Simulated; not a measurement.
# Ta2Se8Cu2K4, revPBE: a self-consistent calculation at fixed positions

Program: an electronic-structure code (development build), plane waves with its own PAW datasets. The cell is a slab in vacuum. It was generated, and needn't be a real material.

## Input

Lengths are in Å, energies in eV and positions fractional. Keys for the starting density, mixing and convergence are left out.

```yaml
crystal:
  lattice:
    - [12.507691, 0.0, 0.0]
    - [-2.051596, -10.885381, 0.0]
    - [0.0, 0.0, 19.71313782]
  atoms:
    - { symbol: Ta, position: [0.231602, 0.898612, 0.47465739] }
    - { symbol: Ta, position: [0.721805, 0.500775, 0.52112243] }
    - { symbol: Se, position: [0.339812, 0.7495, 0.49713093] }
    - { symbol: Se, position: [0.348169, 0.100902, 0.47558952] }
    - { symbol: Se, position: [0.1033, 0.26061, 0.54862889] }
    - { symbol: Se, position: [0.097538, 0.890896, 0.56118785] }
    - { symbol: Se, position: [0.612698, 0.652433, 0.50148608] }
    - { symbol: Se, position: [0.610534, 0.292068, 0.52506824] }
    - { symbol: Se, position: [0.855708, 0.141278, 0.44900407] }
    - { symbol: Se, position: [0.859534, 0.512964, 0.4321048] }
    - { symbol: Cu, position: [0.213716, 0.098992, 0.56881547] }
    - { symbol: Cu, position: [0.740664, 0.290695, 0.43118453] }
    - { symbol: K, position: [0.88437, 0.830748, 0.4437509] }
    - { symbol: K, position: [0.582439, 0.975117, 0.50972474] }
    - { symbol: K, position: [0.072814, 0.573661, 0.55650864] }
    - { symbol: K, position: [0.375138, 0.427515, 0.49101088] }
kpoints:
  mp_grid: { grid: [2, 2, 1], shift: [0.5, 0.0, 0.0] }
magnetization:
  spin_polarized: false
scf:
  occupations: { method: fermi_dirac }
  lower_state_search: "off"
hamiltonian:
  pseudopotentials: { kind: paw }
  xc: revpbe
efield:
  axis: 3
  dipole_correction: true
basis:
  ecutwfc: 420
```

## Result

- Free energy: -83096.7601 eV per cell, -5193.5475 eV per atom (its zero depends on the PAW datasets)
- Energy extrapolated to zero smearing: -83096.4901 eV per cell
- Valence electrons: 228
- k-points at the start of the run: 2
- Spin: not polarised

Electrons near each atom are the smooth valence density's integral over a sphere (radii in Å: Ta 1.40, Se 1.40, Cu 1.40, K 1.40). The spheres may overlap, only waves up to 11 Å⁻¹ are summed, and the values aren't ionic charges.

| Atom | Electrons |
|---|---|
| Ta 1 | 11.20 |
| Ta 2 | 11.12 |
| Se 3 | 15.08 |
| Se 4 | 15.07 |
| Se 5 | 14.78 |
| Se 6 | 15.12 |
| Se 7 | 15.07 |
| Se 8 | 15.05 |
| Se 9 | 14.79 |
| Se 10 | 15.03 |
| Cu 11 | 18.33 |
| Cu 12 | 18.32 |
| K 13 | 7.78 |
| K 14 | 7.78 |
| K 15 | 7.78 |
| K 16 | 7.78 |

Long-wave Fourier components of the smooth valence density, as its integral over the cell times exp(-iG·r), in electrons:

| h k l | d, Å | Re | Im |
|---|---|---|---|
| 0 0 1 | 19.713 | -216 | -1.20 |
| 1 0 0 | 12.291 | 6.64 | 0.63 |
| 0 1 0 | 10.885 | 10.2 | -25.6 |
| 1 0 1 | 10.430 | 22.8 | 3.05 |
| 1 0 -1 | 10.430 | -28.5 | -2.90 |
| 0 0 2 | 9.857 | 182 | 1.93 |
| 0 1 1 | 9.529 | -11.5 | 29.7 |
| 0 1 -1 | 9.529 | -7.23 | 15.8 |
| 1 -1 0 | 9.020 | -10.2 | -51.1 |
| 1 -1 1 | 8.202 | 12.1 | 63.5 |
| 1 -1 -1 | 8.202 | 6.67 | 31.2 |
| 1 0 2 | 7.689 | -52.7 | -7.35 |
| 1 0 -2 | 7.689 | 37.6 | 3.43 |
| 1 1 0 | 7.490 | 28.4 | -55.8 |

This state isn't known to be the ground state.
